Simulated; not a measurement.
# Ba2W2F2, PBE: a self-consistent calculation at fixed positions

Program: an electronic-structure code (development build), plane waves with its own PAW datasets. The cell is a known structure type with other elements put in, at an estimated volume. It was generated, and needn't be a real material.

## Input

Lengths are in Å, energies in eV and positions fractional. Keys for the starting density, mixing and convergence are left out.

```yaml
crystal:
  lattice:
    - [4.171479, 0.0, 0.0]
    - [0.0, 4.171479, 0.0]
    - [0.0, 0.0, 7.136509]
  atoms:
    - { symbol: Ba, position: [0.25, 0.25, 0.1704] }
    - { symbol: Ba, position: [0.75, 0.75, 0.8296] }
    - { symbol: W, position: [0.25, 0.25, 0.6522] }
    - { symbol: W, position: [0.75, 0.75, 0.3478] }
    - { symbol: F, position: [0.75, 0.25, 0.0] }
    - { symbol: F, position: [0.25, 0.75, 0.0] }
kpoints:
  mp_grid: { grid: [4, 4, 3], shift: [0.0, 0.0, 0.0] }
magnetization:
  spin_polarized: false
scf:
  occupations: { method: fermi_dirac, width: 0.0149 }
  lower_state_search: "off"
hamiltonian:
  pseudopotentials: { kind: paw }
  xc: pbe
basis:
  ecutwfc: 420
```

## Result

- Free energy: -34276.4502 eV per cell, -5712.7417 eV per atom (its zero depends on the PAW datasets)
- Energy extrapolated to zero smearing: -34276.4470 eV per cell
- Valence electrons: 62
- k-points at the start of the run: 12
- Spin: not polarised

Electrons near each atom are the smooth valence density's integral over a sphere (radii in Å: Ba 1.40, W 1.40, F 0.96). The spheres may overlap, only waves up to 11 Å⁻¹ are summed, and the values aren't ionic charges.

| Atom | Electrons |
|---|---|
| Ba 1 | 7.62 |
| Ba 2 | 7.62 |
| W 3 | 12.01 |
| W 4 | 12.01 |
| F 5 | 6.78 |
| F 6 | 6.78 |

Long-wave Fourier components of the smooth valence density, as its integral over the cell times exp(-iG·r), in electrons:

| h k l | d, Å | Re | Im |
|---|---|---|---|
| 0 0 1 | 7.136 | 6.81 | 0.00 |
| 0 1 1 | 3.601 | 6.07 | 0.00 |
| 0 1 -1 | 3.601 | -6.07 | 0.00 |
| 1 0 1 | 3.601 | 6.07 | 0.00 |
| 1 0 -1 | 3.601 | -6.07 | 0.00 |
| 0 0 2 | 3.568 | 1.25 | 0.00 |
| 1 1 0 | 2.950 | -10.0 | 0.00 |
| 1 -1 0 | 2.950 | 10.0 | 0.00 |
| 1 1 1 | 2.726 | 15.0 | 0.00 |
| 1 1 -1 | 2.726 | 15.0 | 0.00 |
| 1 -1 1 | 2.726 | -15.0 | 0.00 |
| 1 -1 -1 | 2.726 | -15.0 | 0.00 |
| 0 1 2 | 2.712 | -16.8 | 0.00 |
| 0 1 -2 | 2.712 | 16.8 | 0.00 |

This state isn't known to be the ground state.
